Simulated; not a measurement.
# As8La4Ag4, a composed functional: a self-consistent calculation at fixed positions

Program: an electronic-structure code (development build), plane waves with its own PAW datasets. The cell is a known structure type with other elements put in, then strained and with its atoms displaced. It was generated, and needn't be a real material.

## Input

Lengths are in Å, energies in eV and positions fractional. Keys for the starting density, mixing and convergence are left out.

```yaml
crystal:
  lattice:
    - [20.79793, -0.010526, -0.304621]
    - [-0.002006, 4.119926, -0.136184]
    - [-0.058951, -0.138269, 4.144545]
  atoms:
    - { symbol: As, position: [0.995531, 0.274784, 0.201706] }
    - { symbol: As, position: [0.493, 0.76629, 0.74243] }
    - { symbol: As, position: [0.500017, 0.31775, 0.339882] }
    - { symbol: As, position: [0.998998, 0.701612, 0.811456] }
    - { symbol: La, position: [0.125208, 0.2307, 0.667274] }
    - { symbol: La, position: [0.390943, 0.767337, 0.207355] }
    - { symbol: La, position: [0.612382, 0.223254, 0.786626] }
    - { symbol: La, position: [0.889246, 0.732648, 0.244205] }
    - { symbol: Ag, position: [0.253223, 0.238833, 0.224376] }
    - { symbol: Ag, position: [0.248204, 0.761557, 0.678108] }
    - { symbol: Ag, position: [0.747305, 0.175459, 0.251128] }
    - { symbol: Ag, position: [0.751309, 0.777476, 0.789125] }
    - { symbol: As, position: [0.339973, 0.230599, 0.785264] }
    - { symbol: As, position: [0.163651, 0.748985, 0.213677] }
    - { symbol: As, position: [0.837658, 0.233465, 0.818726] }
    - { symbol: As, position: [0.65767, 0.749372, 0.263257] }
kpoints:
  mp_grid: { grid: [1, 5, 4], shift: [0.5, 0.0, 0.5] }
magnetization:
  spin_polarized: false
scf:
  occupations: { method: cold, width: 0.022 }
  lower_state_search: "off"
hamiltonian:
  pseudopotentials: { kind: paw }
  xc: { exchange: { slater: 0.38, rpw86: 0.62 }, correlation: lda }
basis:
  ecutwfc: 420
```

## Result

- Free energy: -94396.1774 eV per cell, -5899.7611 eV per atom (its zero depends on the PAW datasets)
- Energy extrapolated to zero smearing: -94396.1770 eV per cell
- Valence electrons: 240
- k-points at the start of the run: 10
- Spin: not polarised

Electrons near each atom are the smooth valence density's integral over a sphere (radii in Å: As 1.40, La 1.40, Ag 1.40). The spheres may overlap, only waves up to 11 Å⁻¹ are summed, and the values aren't ionic charges.

| Atom | Electrons |
|---|---|
| As 1 | 14.10 |
| As 2 | 14.17 |
| As 3 | 14.14 |
| As 4 | 14.07 |
| La 5 | 8.27 |
| La 6 | 8.33 |
| La 7 | 8.27 |
| La 8 | 8.33 |
| Ag 9 | 18.20 |
| Ag 10 | 18.20 |
| Ag 11 | 18.25 |
| Ag 12 | 18.23 |
| As 13 | 14.24 |
| As 14 | 14.30 |
| As 15 | 14.25 |
| As 16 | 14.23 |

Long-wave Fourier components of the smooth valence density, as the integral over the cell of the density times exp(-iG·r), in electrons:

| h k l | d, Å | Re | Im |
|---|---|---|---|
| 1 0 0 | 20.791 | -1.65 | -0.87 |
| 2 0 0 | 10.396 | -35.4 | 1.99 |
| 3 0 0 | 6.931 | -1.19 | 1.73 |
| 4 0 0 | 5.198 | 55.8 | 7.03 |
| 5 0 0 | 4.158 | 3.25 | 0.83 |
| 0 0 1 | 4.136 | 10.2 | -2.13 |
| 0 1 0 | 4.113 | 6.78 | 2.26 |
| 1 0 -1 | 4.080 | 13.2 | 11.3 |
| 1 -1 0 | 4.037 | -2.56 | 6.80 |
| 1 0 1 | 4.035 | 14.3 | 6.63 |
| 1 1 0 | 4.033 | -3.95 | 5.69 |
| 2 0 -1 | 3.882 | 17.4 | 6.94 |
| 2 -1 0 | 3.828 | -40.3 | 0.05 |
| 2 1 0 | 3.821 | -1.76 | 1.16 |

This state isn't known to be the ground state.
